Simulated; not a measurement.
# Ba4Na2P4, r2SCAN: a self-consistent calculation at fixed positions

Program: an electronic-structure code (development build), plane waves with its own PAW datasets. The cell is a known structure type with other elements put in, at an estimated volume. It was generated, and needn't be a real material.

## Input

Lengths are in Å, energies in eV and positions fractional. Keys for the starting density, mixing and convergence are left out.

```yaml
crystal:
  lattice:
    - [0.0, 0.0, 6.578316]
    - [6.960548, 0.0, 0.0]
    - [3.480274, 6.752432, -3.289158]
  atoms:
    - { symbol: Ba, position: [0.3597, 0.83148, 0.7194] }
    - { symbol: Ba, position: [0.6403, 0.16852, 0.2806] }
    - { symbol: Ba, position: [0.1403, 0.55088, 0.2806] }
    - { symbol: Ba, position: [0.8597, 0.44912, 0.7194] }
    - { symbol: Na, position: [0.25, 0.0, 0.0] }
    - { symbol: Na, position: [0.75, 0.0, 0.0] }
    - { symbol: P, position: [0.10649, 0.09359, 0.21298] }
    - { symbol: P, position: [0.89351, 0.90641, 0.78702] }
    - { symbol: P, position: [0.39351, 0.30657, 0.78702] }
    - { symbol: P, position: [0.60649, 0.69343, 0.21298] }
kpoints:
  mp_grid: { grid: [3, 3, 3], shift: [0.0, 0.0, 0.0] }
magnetization:
  spin_polarized: false
scf:
  occupations: { method: gaussian, width: 0.0677 }
  lower_state_search: "off"
hamiltonian:
  pseudopotentials: { kind: paw }
  xc: r2scan
basis:
  ecutwfc: 500
```

## Result

- Free energy: -29879.6483 eV per cell, -2987.9648 eV per atom (its zero depends on the PAW datasets)
- Energy extrapolated to zero smearing: -29879.6382 eV per cell
- Valence electrons: 78
- k-points at the start of the run: 8
- Spin: not polarised

Electrons near each atom are the smooth valence density's integral over a sphere (radii in Å: Ba 1.40, Na 1.40, P 1.39). The spheres may overlap, only waves up to 11 Å⁻¹ are summed, and the values aren't ionic charges.

| Atom | Electrons |
|---|---|
| Ba 1 | 7.34 |
| Ba 2 | 7.34 |
| Ba 3 | 7.34 |
| Ba 4 | 7.34 |
| Na 5 | 8.67 |
| Na 6 | 8.67 |
| P 7 | 4.35 |
| P 8 | 4.35 |
| P 9 | 4.35 |
| P 10 | 4.35 |

Long-wave Fourier components of the smooth valence density, as its integral over the cell times exp(-iG·r), in electrons:

| h k l | d, Å | Re | Im |
|---|---|---|---|
| 0 0 1 | 6.752 | 14.7 | 0.00 |
| 0 1 0 | 6.187 | 13.6 | 0.00 |
| 0 1 1 | 6.187 | 13.6 | 0.00 |
| 1 1 1 | 3.902 | 7.52 | 0.00 |
| 1 1 -1 | 3.902 | -7.52 | 0.00 |
| 1 -1 0 | 3.902 | -7.52 | 0.00 |
| 1 -1 -2 | 3.902 | 7.52 | 0.00 |
| 0 1 2 | 3.780 | 19.1 | 0.00 |
| 0 1 -1 | 3.780 | 19.1 | 0.00 |
| 0 2 1 | 3.480 | -6.88 | 0.00 |
| 0 0 2 | 3.376 | -9.78 | 0.00 |
| 2 0 -1 | 3.289 | 11.1 | 0.00 |
| 0 2 0 | 3.094 | 14.1 | 0.00 |
| 0 2 2 | 3.094 | 14.1 | 0.00 |

This state isn't known to be the ground state.
